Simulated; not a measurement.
# RuYBa2O6, PBE: a self-consistent calculation at fixed positions

Program: an electronic-structure code (development build), plane waves with its own PAW datasets. The cell is a known structure type with other elements put in, at an estimated volume. It was generated, and needn't be a real material.

## Input

Lengths are in Å, energies in eV and positions fractional. Keys for the starting density, mixing and convergence are left out.

```yaml
crystal:
  lattice:
    - [0.0, 4.20383184, 4.20383184]
    - [4.20383184, 0.0, 4.20383184]
    - [4.20383184, 4.20383184, 0.0]
  atoms:
    - { symbol: Ru, position: [0.0, 0.0, 0.0], spin: 3.0 }
    - { symbol: "Y", position: [0.5, 0.5, 0.5] }
    - { symbol: Ba, position: [0.25, 0.25, 0.25] }
    - { symbol: Ba, position: [0.75, 0.75, 0.75] }
    - { symbol: O, position: [0.765234206, 0.234765794, 0.234765794] }
    - { symbol: O, position: [0.234765794, 0.765234206, 0.765234206] }
    - { symbol: O, position: [0.234765794, 0.765234206, 0.234765794] }
    - { symbol: O, position: [0.765234206, 0.234765794, 0.765234206] }
    - { symbol: O, position: [0.234765794, 0.234765794, 0.765234206] }
    - { symbol: O, position: [0.765234206, 0.765234206, 0.234765794] }
kpoints:
  mp_grid: { grid: [4, 4, 4], shift: [0.0, 0.0, 0.0] }
magnetization:
  spin_polarized: true
scf:
  occupations: { method: fermi_dirac }
hamiltonian:
  pseudopotentials: { kind: paw }
  xc: pbe
basis:
  ecutwfc: 420
```

## Result

- Free energy: -25040.8180 eV per cell, -2504.0818 eV per atom (its zero depends on the PAW datasets)
- Energy extrapolated to zero smearing: -25040.7952 eV per cell
- Valence electrons: 83
- k-points at the start of the run: 8
- Spin: collinear
- Total spin moment of the cell: about 2.9 μB

Electrons near each atom are the smooth valence density's integral over a sphere (radii in Å: Ru 1.40, Y 1.40, Ba 1.40, O 0.95). The spheres may overlap, only waves up to 11 Å⁻¹ are summed, and the values aren't ionic charges. The spin moments are the program's own, from other spheres that don't overlap.

| Atom | Electrons | Spin moment, μB |
|---|---|---|
| Ru 1 | 15.70 | 1.44 |
| Y 2 | 9.18 | 0.00 |
| Ba 3 | 7.36 | 0.01 |
| Ba 4 | 7.36 | 0.01 |
| O 5 | 5.67 | 0.12 |
| O 6 | 5.67 | 0.12 |
| O 7 | 5.67 | 0.12 |
| O 8 | 5.67 | 0.12 |
| O 9 | 5.67 | 0.12 |
| O 10 | 5.67 | 0.12 |

Long-wave Fourier components of the smooth valence density, as its integral over the cell times exp(-iG·r), in electrons:

| h k l | d, Å | Re | Im |
|---|---|---|---|
| 0 0 1 | 4.854 | 7.94 | 0.00 |
| 0 1 0 | 4.854 | 7.94 | 0.00 |
| 1 0 0 | 4.854 | 7.94 | 0.00 |
| 1 1 1 | 4.854 | 7.94 | 0.00 |
| 0 1 1 | 4.204 | 18.7 | 0.00 |
| 1 0 1 | 4.204 | 18.7 | 0.00 |
| 1 1 0 | 4.204 | 18.7 | 0.00 |
| 0 1 -1 | 2.973 | 12.6 | 0.00 |
| 1 0 -1 | 2.973 | 12.6 | 0.00 |
| 1 1 2 | 2.973 | 12.6 | 0.00 |
| 1 2 1 | 2.973 | 12.6 | 0.00 |
| 1 -1 0 | 2.973 | 12.6 | 0.00 |
| 2 1 1 | 2.973 | 12.6 | 0.00 |
| 1 1 -1 | 2.535 | 2.91 | 0.00 |

This state isn't known to be the ground state.
